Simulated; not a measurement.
# Cu6Ge2, PBE +U: a self-consistent calculation at fixed positions

Program: an electronic-structure code (development build), plane waves with its own PAW datasets. The cell is a known structure type with other elements put in, at an estimated volume. It was generated, and needn't be a real material.

## Input

Lengths are in Å, energies in eV and positions fractional. Keys for the starting density, mixing and convergence are left out.

```yaml
crystal:
  lattice:
    - [4.73345, 0.0, 0.0]
    - [0.0, 4.73345, 0.0]
    - [0.0, 0.0, 4.73345]
  atoms:
    - { symbol: Cu, position: [0.25, 0.0, 0.5], spin: 1.0 }
    - { symbol: Cu, position: [0.5, 0.75, 0.0], spin: 1.0 }
    - { symbol: Cu, position: [0.75, 0.0, 0.5], spin: 1.0 }
    - { symbol: Cu, position: [0.5, 0.25, 0.0], spin: 1.0 }
    - { symbol: Cu, position: [0.0, 0.5, 0.75], spin: 1.0 }
    - { symbol: Cu, position: [0.0, 0.5, 0.25], spin: 1.0 }
    - { symbol: Ge, position: [0.0, 0.0, 0.0] }
    - { symbol: Ge, position: [0.5, 0.5, 0.5] }
kpoints:
  mp_grid: { grid: [4, 4, 4], shift: [0.5, 0.5, 0.5] }
magnetization:
  spin_polarized: true
scf:
  occupations: { method: methfessel_paxton, width: 0.0739 }
hamiltonian:
  pseudopotentials: { kind: paw }
  xc: pbe
  hubbard:
    sites: [{ species: Cu, l: d, u_eff: 3.62 }]
    projectors: all-electron-ortho-atomic
basis:
  ecutwfc: 420
```

## Result

- Free energy: -48338.2911 eV per cell, -6042.2864 eV per atom (its zero depends on the PAW datasets)
- Energy extrapolated to zero smearing: -48338.2893 eV per cell
- Valence electrons: 142
- k-points at the start of the run: 4
- Spin: collinear, with every site's spin moment under 0.01 μB

Electrons near each atom are the smooth valence density's integral over a sphere (radii in Å: Cu 1.40, Ge 1.40). The spheres may overlap, only waves up to 11 Å⁻¹ are summed, and the values aren't ionic charges.

| Atom | Electrons |
|---|---|
| Cu 1 | 18.58 |
| Cu 2 | 18.58 |
| Cu 3 | 18.58 |
| Cu 4 | 18.58 |
| Cu 5 | 18.58 |
| Cu 6 | 18.58 |
| Ge 7 | 13.11 |
| Ge 8 | 13.11 |

Long-wave Fourier components of the smooth valence density, as its integral over the cell times exp(-iG·r), in electrons:

| h k l | d, Å | Re | Im |
|---|---|---|---|
| 0 1 1 | 3.347 | -10.1 | 0.00 |
| 0 1 -1 | 3.347 | -10.1 | 0.00 |
| 1 0 1 | 3.347 | -10.1 | 0.00 |
| 1 0 -1 | 3.347 | -10.1 | 0.00 |
| 1 1 0 | 3.347 | -10.1 | 0.00 |
| 1 -1 0 | 3.347 | -10.1 | 0.00 |
| 0 0 2 | 2.367 | 42.2 | 0.00 |
| 0 2 0 | 2.367 | 42.2 | 0.00 |
| 2 0 0 | 2.367 | 42.2 | 0.00 |
| 0 1 2 | 2.117 | 47.5 | 0.00 |
| 0 1 -2 | 2.117 | 47.5 | 0.00 |
| 0 2 1 | 2.117 | -47.5 | 0.00 |
| 0 2 -1 | 2.117 | -47.5 | 0.00 |
| 1 0 2 | 2.117 | -47.5 | 0.00 |

This state isn't known to be the ground state.
